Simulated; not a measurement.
# Cu2Rb2Bi, HSE06: a self-consistent calculation at fixed positions

Program: an electronic-structure code (development build), plane waves with its own PAW datasets. The cell is a known structure type with other elements put in, at an estimated volume. It was generated, and needn't be a real material.

## Input

Lengths are in Å, energies in eV and positions fractional. Keys for the starting density, mixing and convergence are left out.

```yaml
crystal:
  lattice:
    - [0.0, 4.575857, 0.0]
    - [4.575857, 0.0, 0.0]
    - [2.287928, 2.287928, -7.306557]
  atoms:
    - { symbol: Cu, position: [0.25, 0.75, 0.5] }
    - { symbol: Cu, position: [0.75, 0.25, 0.5] }
    - { symbol: Rb, position: [0.344, 0.344, 0.312] }
    - { symbol: Rb, position: [0.656, 0.656, 0.688] }
    - { symbol: Bi, position: [0.0, 0.0, 0.0] }
kpoints:
  mp_grid: { grid: [3, 3, 2], shift: [0, 0, 0] }
magnetization:
  spin_polarized: false
scf:
  occupations: { method: fermi_dirac }
hamiltonian:
  pseudopotentials: { kind: paw }
  xc: hse06
basis:
  ecutwfc: 420
```

## Result

The hybrid ran on the mesh above. Its free energy and density were then corrected to a 4×4×3 mesh, by adding the change that a PBE run showed between the two meshes.

- Free energy: -32181.6236 eV per cell, -6436.3247 eV per atom (its zero depends on the PAW datasets)
- Valence electrons: 71
- k-points at the start of the run: 8
- Spin: not polarised

Electrons near each atom are the smooth valence density's integral over a sphere (radii in Å: Cu 1.40, Rb 1.40, Bi 1.40). The spheres may overlap, only waves up to 11 Å⁻¹ are summed, and the values aren't ionic charges.

| Atom | Electrons |
|---|---|
| Cu 1 | 18.31 |
| Cu 2 | 18.31 |
| Rb 3 | 7.64 |
| Rb 4 | 7.64 |
| Bi 5 | 12.68 |

Long-wave Fourier components of the smooth valence density, as its integral over the cell times exp(-iG·r), in electrons:

| h k l | d, Å | Re | Im |
|---|---|---|---|
| 0 0 1 | 7.307 | -28.7 | 0.00 |
| 0 1 0 | 4.367 | 4.23 | 0.00 |
| 1 0 0 | 4.367 | 4.23 | 0.00 |
| 0 1 1 | 4.367 | 4.24 | 0.00 |
| 1 0 1 | 4.367 | 4.24 | 0.00 |
| 0 0 2 | 3.653 | 33.6 | 0.00 |
| 0 1 2 | 3.335 | 17.8 | 0.00 |
| 0 1 -1 | 3.335 | 17.8 | 0.00 |
| 1 0 2 | 3.335 | 17.8 | 0.00 |
| 1 0 -1 | 3.335 | 17.8 | 0.00 |
| 1 1 1 | 3.236 | -12.6 | 0.00 |
| 1 -1 0 | 3.236 | -12.6 | 0.00 |
| 1 1 0 | 2.958 | 33.7 | 0.00 |
| 1 1 2 | 2.958 | 33.7 | 0.00 |

This state isn't known to be the ground state.
